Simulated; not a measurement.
# Br2Sb2Se4Mn2, r2SCAN: a self-consistent calculation at fixed positions

Program: an electronic-structure code (development build), plane waves with its own PAW datasets. The cell is a known structure type with other elements put in, at an estimated volume. It was generated, and needn't be a real material.

## Input

Lengths are in Å, energies in eV and positions fractional. Keys for the starting density, mixing and convergence are left out.

```yaml
crystal:
  lattice:
    - [0.0, 3.876598, 0.0]
    - [6.396641, -1.938299, 0.0]
    - [0.21513, 0.0, -9.703761]
  atoms:
    - { symbol: Br, position: [0.36336, 0.72672, 0.9229] }
    - { symbol: Br, position: [0.63664, 0.27328, 0.0771] }
    - { symbol: Sb, position: [0.29385, 0.5877, 0.31524] }
    - { symbol: Sb, position: [0.70615, 0.4123, 0.68476] }
    - { symbol: Se, position: [0.07442, 0.14884, 0.74199] }
    - { symbol: Se, position: [0.92558, 0.85116, 0.25801] }
    - { symbol: Se, position: [0.3611, 0.7222, 0.55477] }
    - { symbol: Se, position: [0.6389, 0.2778, 0.44523] }
    - { symbol: Mn, position: [0.0, 0.0, 0.5] }
    - { symbol: Mn, position: [0.0, 0.0, 0.0] }
kpoints:
  mp_grid: { grid: [5, 3, 2], shift: [0.5, 0.5, 0.5] }
magnetization:
  spin_polarized: false
scf:
  occupations: { method: fermi_dirac, width: 0.0112 }
  lower_state_search: "off"
hamiltonian:
  pseudopotentials: { kind: paw }
  xc: r2scan
basis:
  ecutwfc: 500
```

## Result

- Free energy: -48304.4747 eV per cell, -4830.4475 eV per atom (its zero depends on the PAW datasets)
- Energy extrapolated to zero smearing: -48304.4684 eV per cell
- Valence electrons: 138
- k-points at the start of the run: 15
- Spin: not polarised

Electrons near each atom are the smooth valence density's integral over a sphere (radii in Å: Br 1.40, Sb 1.40, Se 1.40, Mn 1.40). The spheres may overlap, only waves up to 11 Å⁻¹ are summed, and the values aren't ionic charges.

| Atom | Electrons |
|---|---|
| Br 1 | 6.06 |
| Br 2 | 6.06 |
| Sb 3 | 13.06 |
| Sb 4 | 13.06 |
| Se 5 | 15.12 |
| Se 6 | 15.12 |
| Se 7 | 15.13 |
| Se 8 | 15.13 |
| Mn 9 | 14.24 |
| Mn 10 | 13.95 |

Long-wave Fourier components of the smooth valence density, as its integral over the cell times exp(-iG·r), in electrons:

| h k l | d, Å | Re | Im |
|---|---|---|---|
| 0 0 1 | 9.704 | -30.1 | 0.00 |
| 0 1 0 | 6.395 | 15.7 | 0.00 |
| 0 1 1 | 5.395 | 30.5 | 0.00 |
| 0 1 -1 | 5.286 | -9.30 | 0.00 |
| 0 0 2 | 4.852 | 9.20 | 0.00 |
| 0 1 2 | 3.907 | 15.9 | 0.00 |
| 0 1 -2 | 3.825 | 18.0 | 0.00 |
| 1 0 0 | 3.710 | 18.6 | 0.00 |
| 1 -1 0 | 3.710 | 18.6 | 0.00 |
| 1 0 1 | 3.473 | 13.1 | 0.00 |
| 1 -1 -1 | 3.473 | 13.1 | 0.00 |
| 1 0 -1 | 3.458 | 9.11 | 0.00 |
| 1 -1 1 | 3.458 | 9.11 | 0.00 |
| 0 0 3 | 3.235 | 10.0 | 0.00 |

This state isn't known to be the ground state.
